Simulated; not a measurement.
# NBiCa3, r2SCAN: a self-consistent calculation at fixed positions

Program: an electronic-structure code (development build), plane waves with its own PAW datasets. The cell is a known structure type with other elements put in, at an estimated volume, with no exact symmetry. It was generated, and needn't be a real material.

## Input

Lengths are in Å, energies in eV and positions fractional. Keys for the starting density, mixing and convergence are left out.

```yaml
crystal:
  lattice:
    - [4.80630016, -0.00885421, 0.00170526]
    - [-0.00885421, 4.79931765, 0.00569684]
    - [0.00170526, 0.00569684, 4.81079006]
  atoms:
    - { symbol: "N", position: [0.506278, 0.506281, 0.494875] }
    - { symbol: Bi, position: [0.990861, 0.998773, 0.987286] }
    - { symbol: Ca, position: [0.981198, 0.495653, 0.497402] }
    - { symbol: Ca, position: [0.497432, 0.004222, 0.493934] }
    - { symbol: Ca, position: [0.512479, 0.483297, 0.955775] }
kpoints:
  mp_grid: { grid: [4, 4, 4], shift: [0.5, 0.0, 0.5] }
magnetization:
  spin_polarized: false
scf:
  occupations: { method: gaussian, width: 0.1302 }
  lower_state_search: "off"
hamiltonian:
  pseudopotentials: { kind: paw }
  xc: r2scan
basis:
  ecutwfc: 500
```

## Result

- Free energy: -18266.6919 eV per cell, -3653.3384 eV per atom (its zero depends on the PAW datasets)
- Energy extrapolated to zero smearing: -18266.6919 eV per cell
- Valence electrons: 50
- k-points at the start of the run: 32
- Spin: not polarised

Electrons near each atom are the smooth valence density's integral over a sphere (radii in Å: N 1.02, Bi 1.40, Ca 1.40). The spheres may overlap, only waves up to 11 Å⁻¹ are summed, and the values aren't ionic charges.

| Atom | Electrons |
|---|---|
| N 1 | 4.84 |
| Bi 2 | 13.08 |
| Ca 3 | 8.59 |
| Ca 4 | 8.57 |
| Ca 5 | 8.62 |

Long-wave Fourier components of the smooth valence density, as the integral over the cell of the density times exp(-iG·r), in electrons:

| h k l | d, Å | Re | Im |
|---|---|---|---|
| 0 0 1 | 4.811 | -0.99 | 2.45 |
| 1 0 0 | 4.806 | -0.73 | 2.23 |
| 0 1 0 | 4.799 | -0.64 | -0.93 |
| 1 -1 0 | 3.402 | 6.81 | -1.50 |
| 0 1 1 | 3.402 | 7.29 | -1.35 |
| 1 0 1 | 3.401 | 6.95 | -0.51 |
| 1 0 -1 | 3.399 | 7.27 | 0.90 |
| 0 1 -1 | 3.394 | 6.93 | 0.59 |
| 1 1 0 | 3.390 | 6.90 | -0.40 |
| 1 -1 -1 | 2.779 | 19.1 | -2.04 |
| 1 -1 1 | 2.776 | 19.5 | 2.31 |
| 1 1 1 | 2.774 | 19.3 | 3.77 |
| 1 1 -1 | 2.768 | 19.4 | -0.62 |
| 0 0 2 | 2.405 | 21.6 | 3.93 |

This state isn't known to be the ground state.
